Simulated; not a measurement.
# ZnF, a composed functional: a self-consistent calculation at fixed positions

Program: an electronic-structure code (development build), plane waves with its own PAW datasets. The cell is a known structure type with other elements put in, then strained and with its atoms displaced. It was generated, and needn't be a real material.

## Input

Lengths are in Å, energies in eV and positions fractional. Keys for the starting density, mixing and convergence are left out.

```yaml
crystal:
  lattice:
    - [-0.054516, 2.182359, 2.336749]
    - [2.211562, 0.003764, 2.27847]
    - [2.164306, 2.076823, 0.05102]
  atoms:
    - { symbol: Zn, position: [0.019533, 0.971719, 0.997579] }
    - { symbol: F, position: [0.502705, 0.491798, 0.499042] }
kpoints:
  mp_grid: { grid: [7, 7, 7], shift: [0.5, 0.0, 0.5] }
magnetization:
  spin_polarized: false
scf:
  occupations: { method: fermi_dirac, width: 0.0776 }
  lower_state_search: "off"
hamiltonian:
  pseudopotentials: { kind: paw }
  xc: { exchange: r2scan, correlation: pbesol }
basis:
  ecutwfc: 500
```

## Result

- Free energy: -4140.7935 eV per cell, -2070.3968 eV per atom (its zero depends on the PAW datasets)
- Energy extrapolated to zero smearing: -4140.7851 eV per cell
- Valence electrons: 19
- k-points at the start of the run: 172
- Spin: not polarised

Electrons near each atom are the smooth valence density's integral over a sphere (radii in Å: Zn 1.40, F 0.96). The spheres may overlap, only waves up to 11 Å⁻¹ are summed, and the values aren't ionic charges.

| Atom | Electrons |
|---|---|
| Zn 1 | 11.30 |
| F 2 | 6.79 |

Long-wave Fourier components of the smooth valence density, as its integral over the cell times exp(-iG·r), in electrons:

| h k l | d, Å | Re | Im |
|---|---|---|---|
| 1 0 0 | 2.632 | 2.74 | -0.87 |
| 1 1 1 | 2.544 | 2.72 | 0.34 |
| 0 1 0 | 2.542 | 2.62 | 1.10 |
| 0 0 1 | 2.466 | 2.69 | 0.08 |
| 1 1 0 | 2.280 | 11.7 | 0.55 |
| 0 1 1 | 2.213 | 11.3 | 1.59 |
| 1 0 1 | 2.124 | 11.0 | -0.77 |
| 2 1 1 | 1.594 | 8.23 | -0.21 |
| 1 0 -1 | 1.589 | 8.15 | -0.79 |
| 1 2 1 | 1.587 | 8.01 | 1.56 |
| 1 -1 0 | 1.570 | 7.84 | -1.73 |
| 0 1 -1 | 1.517 | 7.65 | 0.93 |
| 1 1 2 | 1.498 | 7.57 | 0.54 |
| 2 1 0 | 1.389 | 2.20 | -0.35 |

This state isn't known to be the ground state.
